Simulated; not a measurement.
# Al4C3, BLYP: a self-consistent calculation at fixed positions

Program: an electronic-structure code (development build), plane waves with its own PAW datasets. The cell is strained, with displaced atoms. It was generated, and needn't be a real material.

## Input

Lengths are in Å, energies in eV and positions fractional. Keys for the starting density, mixing and convergence are left out.

```yaml
crystal:
  lattice:
    - [3.314173, 0.097339, 0.061783]
    - [-1.572789, 2.857335, -0.002502]
    - [-1.474453, 1.001993, 7.687466]
  atoms:
    - { symbol: Al, position: [0.135118, 0.852085, 0.373213] }
    - { symbol: Al, position: [0.875591, 0.206884, 0.611015] }
    - { symbol: C, position: [0.200873, 0.770404, 0.6366] }
    - { symbol: C, position: [0.76842, 0.10923, 0.364899] }
    - { symbol: Al, position: [0.27848, 0.722702, 0.884399] }
    - { symbol: Al, position: [0.816026, 0.374032, 0.142271] }
    - { symbol: C, position: [0.99617, 0.043509, 0.98807] }
kpoints:
  mp_grid: { grid: [6, 6, 3], shift: [0.5, 0.0, 0.0] }
magnetization:
  spin_polarized: false
scf:
  occupations: { method: fermi_dirac }
  lower_state_search: "off"
hamiltonian:
  pseudopotentials: { kind: paw }
  xc: blyp
basis:
  ecutwfc: 420
```

## Result

- Free energy: -2915.7031 eV per cell, -416.5290 eV per atom (its zero depends on the PAW datasets)
- Energy extrapolated to zero smearing: -2915.7023 eV per cell
- Valence electrons: 24
- k-points at the start of the run: 54
- Spin: not polarised

Electrons near each atom are the smooth valence density's integral over a sphere (radii in Å: Al 1.40, C 1.06). The spheres may overlap, only waves up to 11 Å⁻¹ are summed, and the values aren't ionic charges.

| Atom | Electrons |
|---|---|
| Al 1 | 3.59 |
| Al 2 | 3.51 |
| C 3 | 4.31 |
| C 4 | 4.39 |
| Al 5 | 2.95 |
| Al 6 | 3.02 |
| C 7 | 3.97 |

Long-wave Fourier components of the smooth valence density, as its integral over the cell times exp(-iG·r), in electrons:

| h k l | d, Å | Re | Im |
|---|---|---|---|
| 0 0 1 | 7.704 | -1.53 | -0.08 |
| 0 0 2 | 3.852 | 2.18 | 0.44 |
| 1 0 0 | 2.941 | 4.49 | 0.10 |
| 0 1 0 | 2.873 | 4.64 | 0.34 |
| 1 0 -1 | 2.828 | -2.53 | -0.44 |
| 0 1 1 | 2.827 | -2.68 | -2.08 |
| 1 -1 -1 | 2.777 | 2.67 | 0.55 |
| 1 -1 0 | 2.740 | -2.19 | 1.67 |
| 1 0 1 | 2.673 | 4.89 | 0.25 |
| 0 1 -1 | 2.574 | 3.18 | 0.02 |
| 0 0 3 | 2.568 | 5.79 | 0.60 |
| 1 -1 -2 | 2.501 | 4.78 | -0.55 |
| 0 1 2 | 2.479 | 4.54 | 1.17 |
| 1 0 -2 | 2.438 | 5.25 | 0.19 |

This state isn't known to be the ground state.
